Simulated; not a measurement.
# Zr4CuSi4, a composed functional: a self-consistent calculation at fixed positions

Program: an electronic-structure code (development build), plane waves with its own PAW datasets. The cell is a known structure type with other elements put in, then strained and with its atoms displaced. It was generated, and needn't be a real material.

## Input

Lengths are in Å, energies in eV and positions fractional. Keys for the starting density, mixing and convergence are left out.

```yaml
crystal:
  lattice:
    - [0.024347, 3.552852, 0.006793]
    - [4.551317, -1.744953, -0.056604]
    - [-1.687492, 1.74935, -7.819352]
  atoms:
    - { symbol: Zr, position: [0.13059, 0.857991, 0.586058] }
    - { symbol: Zr, position: [0.836006, 0.135361, 0.366703] }
    - { symbol: Zr, position: [0.710921, 0.383745, 0.854442] }
    - { symbol: Zr, position: [0.184619, 0.654737, 0.160336] }
    - { symbol: Cu, position: [0.0083, 0.025756, 7.6e-05] }
    - { symbol: Si, position: [0.43466, 0.388218, 0.632932] }
    - { symbol: Si, position: [0.667196, 0.656254, 0.380801] }
    - { symbol: Si, position: [0.457503, 0.771846, 0.849069] }
    - { symbol: Si, position: [0.474434, 0.256449, 0.143005] }
kpoints:
  mp_grid: { grid: [3, 3, 1], shift: [0, 0, 0] }
magnetization:
  spin_polarized: false
scf:
  occupations: { method: fermi_dirac }
hamiltonian:
  pseudopotentials: { kind: paw }
  xc: { preset: r2scan0, exx: 0.361 }
basis:
  ecutwfc: 500
```

## Result

The hybrid ran on the mesh above. Its free energy and density were then corrected to a 6×4×3 mesh, by adding the change that an r2SCAN run showed between the two meshes.

- Free energy: -25961.0107 eV per cell, -2884.5567 eV per atom (its zero depends on the PAW datasets)
- Valence electrons: 83
- k-points at the start of the run: 5
- Spin: not polarised

Electrons near each atom are the smooth valence density's integral over a sphere (radii in Å: Zr 1.40, Cu 1.40, Si 1.40). The spheres may overlap, only waves up to 11 Å⁻¹ are summed, and the values aren't ionic charges.

| Atom | Electrons |
|---|---|
| Zr 1 | 10.51 |
| Zr 2 | 10.55 |
| Zr 3 | 10.63 |
| Zr 4 | 10.62 |
| Cu 5 | 19.46 |
| Si 6 | 4.31 |
| Si 7 | 4.58 |
| Si 8 | 4.19 |
| Si 9 | 4.47 |

Long-wave Fourier components of the smooth valence density, as its integral over the cell times exp(-iG·r), in electrons:

| h k l | d, Å | Re | Im |
|---|---|---|---|
| 0 0 1 | 7.842 | 13.4 | -2.74 |
| 0 1 0 | 4.471 | 13.5 | -0.67 |
| 0 1 -1 | 4.270 | 2.87 | -1.80 |
| 0 0 2 | 3.921 | 12.5 | 1.32 |
| 0 1 1 | 3.586 | 5.62 | -6.03 |
| 1 0 0 | 3.297 | 19.4 | 0.49 |
| 0 1 -2 | 3.294 | 5.65 | -0.47 |
| 1 -1 1 | 3.264 | 21.7 | 3.82 |
| 1 0 1 | 3.194 | 7.15 | -4.82 |
| 1 -1 0 | 3.173 | 5.27 | -3.63 |
| 1 0 -1 | 2.905 | 11.3 | 3.14 |
| 1 -1 2 | 2.875 | 10.6 | 0.14 |
| 1 0 2 | 2.706 | -2.71 | -5.17 |
| 1 -1 -1 | 2.699 | 0.58 | -2.35 |

This state isn't known to be the ground state.
